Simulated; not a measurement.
# Ni6As4Yb, r2SCAN: a self-consistent calculation at fixed positions

Program: an electronic-structure code (development build), plane waves with its own PAW datasets. The cell is disordered. It was generated, and needn't be a real material.

## Input

Lengths are in Å, energies in eV and positions fractional. Keys for the starting density, mixing and convergence are left out.

```yaml
crystal:
  lattice:
    - [5.269369, -0.161099, 0.501271]
    - [-1.307381, 6.515553, -0.035375]
    - [-0.395134, -0.298937, 4.721267]
  atoms:
    - { symbol: Ni, position: [0.196248, 0.596682, 0.593935] }
    - { symbol: Ni, position: [0.972516, 0.281612, 0.345655] }
    - { symbol: Ni, position: [0.322794, 0.962228, 0.510316] }
    - { symbol: As, position: [0.77233, 0.237205, 0.799311] }
    - { symbol: As, position: [0.755784, 0.926791, 0.323607] }
    - { symbol: As, position: [0.225764, 0.260607, 0.75066] }
    - { symbol: As, position: [0.447673, 0.745106, 0.996917] }
    - { symbol: Yb, position: [0.503707, 0.388171, 0.244109] }
    - { symbol: Ni, position: [0.1481, 0.96526, 0.041876] }
    - { symbol: Ni, position: [0.796482, 0.705502, 0.691646] }
    - { symbol: Ni, position: [0.003823, 0.592148, 0.086016] }
kpoints:
  mp_grid: { grid: [4, 3, 4], shift: [0.5, 0.0, 0.0] }
magnetization:
  spin_polarized: false
scf:
  occupations: { method: fermi_dirac, width: 0.0167 }
  lower_state_search: standard
hamiltonian:
  pseudopotentials: { kind: paw }
  xc: r2scan
basis:
  ecutwfc: 500
```

## Result

- Free energy: -68335.4224 eV per cell, -6212.3111 eV per atom (its zero depends on the PAW datasets)
- Energy extrapolated to zero smearing: -68335.4175 eV per cell
- Valence electrons: 192
- k-points at the start of the run: 24
- Spin: not polarised

Electrons near each atom are the smooth valence density's integral over a sphere (radii in Å: Ni 1.38, As 1.40, Yb 1.40). The spheres may overlap, only waves up to 11 Å⁻¹ are summed, and the values aren't ionic charges.

| Atom | Electrons |
|---|---|
| Ni 1 | 17.85 |
| Ni 2 | 17.95 |
| Ni 3 | 17.62 |
| As 4 | 14.16 |
| As 5 | 14.28 |
| As 6 | 14.49 |
| As 7 | 14.42 |
| Yb 8 | 22.22 |
| Ni 9 | 17.82 |
| Ni 10 | 17.64 |
| Ni 11 | 17.79 |

Long-wave Fourier components of the smooth valence density, as its integral over the cell times exp(-iG·r), in electrons:

| h k l | d, Å | Re | Im |
|---|---|---|---|
| 0 1 0 | 6.466 | -7.78 | 4.62 |
| 1 0 0 | 5.159 | 16.3 | -15.8 |
| 0 0 1 | 4.741 | -3.29 | -7.36 |
| 1 -1 0 | 4.566 | -5.21 | -4.66 |
| 0 1 -1 | 3.916 | 7.90 | 7.57 |
| 0 1 1 | 3.737 | -13.8 | 8.24 |
| 1 1 0 | 3.651 | -2.00 | -6.49 |
| 1 0 1 | 3.494 | 7.94 | 6.27 |
| 1 0 -1 | 3.487 | -2.23 | -3.64 |
| 1 -1 1 | 3.350 | 3.63 | -17.4 |
| 0 2 0 | 3.233 | -11.1 | 8.57 |
| 1 -1 -1 | 3.231 | 5.37 | -9.59 |
| 1 -2 0 | 3.069 | -0.68 | -0.96 |
| 1 1 -1 | 2.930 | 10.4 | 11.7 |

This state isn't known to be the ground state.
